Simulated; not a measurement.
# C2Er, PBE: a self-consistent calculation at fixed positions

Program: an electronic-structure code (development build), plane waves with its own PAW datasets. The cell is a known structure type with other elements put in, then strained and with its atoms displaced. It was generated, and needn't be a real material.

## Input

Lengths are in Å, energies in eV and positions fractional. Keys for the starting density, mixing and convergence are left out.

```yaml
crystal:
  lattice:
    - [-0.002351, 3.58821, -0.007429]
    - [3.619048, -0.002351, 0.027621]
    - [1.784812, 1.79926, -3.056041]
  atoms:
    - { symbol: C, position: [0.382485, 0.368759, 0.245088] }
    - { symbol: C, position: [0.60246, 0.594076, 0.78759] }
    - { symbol: Er, position: [0.011777, 0.003353, 0.997446] }
kpoints:
  mp_grid: { grid: [6, 6, 6], shift: [0.5, 0.0, 0.5] }
magnetization:
  spin_polarized: false
scf:
  occupations: { method: fermi_dirac }
  lower_state_search: "off"
hamiltonian:
  pseudopotentials: { kind: paw }
  xc: pbe
basis:
  ecutwfc: 420
```

## Result

- Free energy: -12587.9611 eV per cell, -4195.9870 eV per atom (its zero depends on the PAW datasets)
- Energy extrapolated to zero smearing: -12587.7105 eV per cell
- Valence electrons: 30
- k-points at the start of the run: 108
- Spin: not polarised

Electrons near each atom are the smooth valence density's integral over a sphere (radii in Å: C 1.06, Er 1.40). The spheres may overlap, only waves up to 11 Å⁻¹ are summed, and the values aren't ionic charges.

| Atom | Electrons |
|---|---|
| C 1 | 4.02 |
| C 2 | 4.01 |
| Er 3 | 20.11 |

Long-wave Fourier components of the smooth valence density, as its integral over the cell times exp(-iG·r), in electrons:

| h k l | d, Å | Re | Im |
|---|---|---|---|
| 0 1 0 | 3.138 | 11.2 | -0.76 |
| 1 0 1 | 3.103 | 11.3 | -0.66 |
| 0 1 1 | 3.096 | 11.2 | -0.13 |
| 1 0 0 | 3.091 | 11.1 | -1.28 |
| 0 0 1 | 3.066 | 15.1 | 0.19 |
| 1 -1 0 | 2.550 | 16.8 | -0.96 |
| 1 1 1 | 2.546 | 16.8 | -0.78 |
| 1 -1 1 | 1.974 | 10.3 | -0.41 |
| 1 1 0 | 1.966 | 10.3 | -0.89 |
| 1 1 2 | 1.951 | 10.1 | -0.64 |
| 1 -1 -1 | 1.947 | 10.2 | -0.67 |
| 0 2 1 | 1.809 | 10.9 | 0.01 |
| 2 0 1 | 1.794 | 10.7 | -1.18 |
| 0 1 -1 | 1.791 | 9.71 | -0.13 |

This state isn't known to be the ground state.
